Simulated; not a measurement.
# Ag2U2Rb2Se6, a composed functional: a self-consistent calculation at fixed positions

Program: an electronic-structure code (development build), plane waves with its own PAW datasets. The cell is a known structure type with other elements put in, at an estimated volume. It was generated, and needn't be a real material.

## Input

Lengths are in Å, energies in eV and positions fractional. Keys for the starting density, mixing and convergence are left out.

```yaml
crystal:
  lattice:
    - [4.235742, 0.0, 0.0]
    - [2.117871, -7.509235, 0.0]
    - [0.0, 0.0, -10.858999]
  atoms:
    - { symbol: Ag, position: [0.45505, 0.0899, 0.25] }
    - { symbol: Ag, position: [0.54495, 0.9101, 0.75] }
    - { symbol: U, position: [0.0, 0.0, 0.5] }
    - { symbol: U, position: [0.0, 0.0, 0.0] }
    - { symbol: Rb, position: [0.74088, 0.51824, 0.25] }
    - { symbol: Rb, position: [0.25912, 0.48176, 0.75] }
    - { symbol: Se, position: [0.0605, 0.879, 0.25] }
    - { symbol: Se, position: [0.9395, 0.121, 0.75] }
    - { symbol: Se, position: [0.3762, 0.2476, 0.4609] }
    - { symbol: Se, position: [0.6238, 0.7524, 0.9609] }
    - { symbol: Se, position: [0.6238, 0.7524, 0.5391] }
    - { symbol: Se, position: [0.3762, 0.2476, 0.0391] }
kpoints:
  mp_grid: { grid: [5, 3, 2], shift: [0.0, 0.5, 0.5] }
magnetization:
  spin_polarized: false
scf:
  occupations: { method: fermi_dirac, width: 0.0449 }
  lower_state_search: "off"
hamiltonian:
  pseudopotentials: { kind: paw }
  xc:
    exchange: { pbe: { weight: 1.0, kappa: 1.258, mu: 0.23 } }
    correlation: { pbe: { weight: 1.0, beta: 0.0614 } }
basis:
  ecutwfc: 420
```

## Result

- Free energy: -82932.3839 eV per cell, -6911.0320 eV per atom (its zero depends on the PAW datasets)
- Energy extrapolated to zero smearing: -82932.2560 eV per cell
- Valence electrons: 180
- k-points at the start of the run: 8
- Spin: not polarised

Electrons near each atom are the smooth valence density's integral over a sphere (radii in Å: Ag 1.40, U 1.40, Rb 1.40, Se 1.40). The spheres may overlap, only waves up to 11 Å⁻¹ are summed, and the values aren't ionic charges.

| Atom | Electrons |
|---|---|
| Ag 1 | 18.17 |
| Ag 2 | 18.17 |
| U 3 | 10.86 |
| U 4 | 10.86 |
| Rb 5 | 7.46 |
| Rb 6 | 7.46 |
| Se 7 | 15.18 |
| Se 8 | 15.18 |
| Se 9 | 15.13 |
| Se 10 | 15.13 |
| Se 11 | 15.13 |
| Se 12 | 15.13 |

Long-wave Fourier components of the smooth valence density, as the integral over the cell of the density times exp(-iG·r), in electrons:

| h k l | d, Å | Re | Im |
|---|---|---|---|
| 0 1 0 | 7.509 | 60.7 | 0.00 |
| 0 1 1 | 6.176 | -10.8 | 0.00 |
| 0 1 -1 | 6.176 | 10.8 | 0.00 |
| 0 0 2 | 5.429 | -4.70 | 0.00 |
| 0 1 2 | 4.400 | -15.4 | 0.00 |
| 0 1 -2 | 4.400 | -15.4 | 0.00 |
| 1 0 0 | 4.077 | -26.2 | 0.00 |
| 1 1 0 | 4.077 | -26.2 | 0.00 |
| 1 0 1 | 3.817 | -15.2 | 0.00 |
| 1 0 -1 | 3.817 | 15.2 | 0.00 |
| 1 1 1 | 3.817 | 15.2 | 0.00 |
| 1 1 -1 | 3.817 | -15.2 | 0.00 |
| 0 2 0 | 3.755 | -10.8 | 0.00 |
| 0 2 1 | 3.549 | -3.90 | 0.00 |

This state isn't known to be the ground state.
